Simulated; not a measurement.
# YCoO3, PBEsol with spin-orbit coupling: a self-consistent calculation at fixed positions

Program: an electronic-structure code (development build), plane waves with its own PAW datasets. The cell is a known structure type with other elements put in, at an estimated volume. It was generated, and needn't be a real material.

## Input

Lengths are in Å, energies in eV and positions fractional. Keys for the starting density, mixing and convergence are left out.

```yaml
crystal:
  lattice:
    - [3.76204025, 0.0, 0.0]
    - [0.0, 3.76204025, 0.0]
    - [0.0, 0.0, 3.76204025]
  atoms:
    - { symbol: "Y", position: [0.0, 0.0, 0.0] }
    - { symbol: Co, position: [0.5, 0.5, 0.5], spin: 3, spin_axis: [1.0, 0.0, 0.0] }
    - { symbol: O, position: [0.5, 0.5, 0.0] }
    - { symbol: O, position: [0.0, 0.5, 0.5] }
    - { symbol: O, position: [0.5, 0.0, 0.5] }
kpoints:
  mp_grid: { grid: [5, 5, 5], shift: [0.0, 0.0, 0.0] }
magnetization:
  noncollinear: true
  spin_orbit: true
scf:
  occupations: { method: gaussian, width: 0.0542 }
hamiltonian:
  pseudopotentials: { kind: paw_fr }
  xc: pbesol
basis:
  ecutwfc: 420
```

## Result

- Free energy: -10574.5636 eV per cell, -2114.9127 eV per atom (its zero depends on the PAW datasets)
- Energy extrapolated to zero smearing: -10574.5575 eV per cell
- Valence electrons: 46
- k-points at the start of the run: 18
- Spin: spinor wavefunctions
- Total spin moment of the cell: about (1.1, 0.0, 0.0) μB

Electrons near each atom are the smooth valence density's integral over a sphere (radii in Å: Y 1.40, Co 1.39, O 0.95). The spheres may overlap, only waves up to 11 Å⁻¹ are summed, and the values aren't ionic charges. The spin moments are the program's own, under a smooth weight round each atom that overlaps its neighbours', so an atom can show some of a neighbour's spin and they needn't add up to the total.

| Atom | Electrons | Spin moment (x, y, z), μB |
|---|---|---|
| Y 1 | 8.64 | 0.00, 0.00, 0.00 |
| Co 2 | 18.24 | 0.97, 0.00, 0.00 |
| O 3 | 5.68 | 0.12, 0.00, 0.00 |
| O 4 | 5.68 | 0.13, 0.00, 0.00 |
| O 5 | 5.68 | 0.12, 0.00, 0.00 |

Long-wave Fourier components of the smooth valence density, as its integral over the cell times exp(-iG·r), in electrons:

| h k l | d, Å | Re | Im |
|---|---|---|---|
| 0 0 1 | 3.762 | -12.3 | 0.00 |
| 0 1 0 | 3.762 | -12.3 | 0.00 |
| 1 0 0 | 3.762 | -12.3 | 0.00 |
| 0 1 1 | 2.660 | 12.0 | 0.00 |
| 0 1 -1 | 2.660 | 12.0 | 0.00 |
| 1 0 1 | 2.660 | 12.0 | 0.00 |
| 1 0 -1 | 2.660 | 12.0 | 0.00 |
| 1 1 0 | 2.660 | 12.0 | 0.00 |
| 1 -1 0 | 2.660 | 12.0 | 0.00 |
| 1 1 1 | 2.172 | 3.13 | 0.00 |
| 1 1 -1 | 2.172 | 3.13 | 0.00 |
| 1 -1 1 | 2.172 | 3.13 | 0.00 |
| 1 -1 -1 | 2.172 | 3.13 | 0.00 |
| 0 0 2 | 1.881 | 19.7 | 0.00 |

This state isn't known to be the ground state.
